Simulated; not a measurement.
# Ge8Mo4, r2SCAN: a self-consistent calculation at fixed positions

Program: an electronic-structure code (development build), plane waves with its own PAW datasets. The cell is a slab in vacuum. It was generated, and needn't be a real material.

## Input

Lengths are in Å, energies in eV and positions fractional. Keys for the starting density, mixing and convergence are left out.

```yaml
crystal:
  lattice:
    - [6.484727, 0.0, 0.0]
    - [-0.054708, 3.588336, 0.0]
    - [0.0, 0.0, 16.665804]
  atoms:
    - { symbol: Ge, position: [0.775019, 0.274775, 0.487297] }
    - { symbol: Ge, position: [0.612756, 0.711093, 0.22716] }
    - { symbol: Ge, position: [0.323966, 0.233122, 0.19289] }
    - { symbol: Ge, position: [0.083677, 0.69435, 0.458822] }
    - { symbol: Mo, position: [0.253997, 0.244071, 0.03802] }
    - { symbol: Mo, position: [0.223036, 0.733636, 0.308898] }
    - { symbol: Mo, position: [0.73378, 0.143436, 0.123035] }
    - { symbol: Mo, position: [0.70054, 0.743663, 0.39376] }
    - { symbol: Ge, position: [0.940854, 0.22343, 0.282168] }
    - { symbol: Ge, position: [0.556461, 0.783596, 0.013358] }
    - { symbol: Ge, position: [0.407216, 0.213153, 0.404266] }
    - { symbol: Ge, position: [0.029652, 0.762118, 0.147091] }
kpoints:
  mp_grid: { grid: [3, 5, 1], shift: [0.5, 0.0, 0.0] }
magnetization:
  spin_polarized: false
scf:
  occupations: { method: gaussian, width: 0.0995 }
  lower_state_search: "off"
hamiltonian:
  pseudopotentials: { kind: paw }
  xc: r2scan
basis:
  ecutwfc: 500
```

## Result

- Free energy: -54285.9699 eV per cell, -4523.8308 eV per atom (its zero depends on the PAW datasets)
- Energy extrapolated to zero smearing: -54285.9387 eV per cell
- Valence electrons: 168
- k-points at the start of the run: 8
- Spin: not polarised

Electrons near each atom are the smooth valence density's integral over a sphere (radii in Å: Ge 1.40, Mo 1.40). The spheres may overlap, only waves up to 11 Å⁻¹ are summed, and the values aren't ionic charges.

| Atom | Electrons |
|---|---|
| Ge 1 | 13.14 |
| Ge 2 | 13.14 |
| Ge 3 | 13.14 |
| Ge 4 | 12.85 |
| Mo 5 | 12.33 |
| Mo 6 | 12.68 |
| Mo 7 | 12.63 |
| Mo 8 | 12.73 |
| Ge 9 | 12.96 |
| Ge 10 | 12.87 |
| Ge 11 | 13.01 |
| Ge 12 | 13.07 |

Long-wave Fourier components of the smooth valence density, as its integral over the cell times exp(-iG·r), in electrons:

| h k l | d, Å | Re | Im |
|---|---|---|---|
| 0 0 1 | 16.666 | -4.98 | -98.6 |
| 0 0 2 | 8.333 | 9.12 | 1.10 |
| 1 0 0 | 6.484 | -3.87 | 2.34 |
| 1 0 1 | 6.043 | -15.3 | -10.3 |
| 1 0 -1 | 6.043 | -10.4 | -7.68 |
| 0 0 3 | 5.555 | -10.4 | -25.4 |
| 1 0 2 | 5.117 | -4.88 | 2.76 |
| 1 0 -2 | 5.117 | -9.31 | 10.1 |
| 1 0 3 | 4.219 | -15.3 | -10.2 |
| 1 0 -3 | 4.219 | -18.3 | -17.2 |
| 0 0 4 | 4.167 | 15.5 | 17.8 |
| 0 1 0 | 3.588 | 5.29 | 1.70 |
| 0 1 1 | 3.508 | 12.6 | -2.42 |
| 0 1 -1 | 3.508 | 8.31 | 6.18 |

This state isn't known to be the ground state.
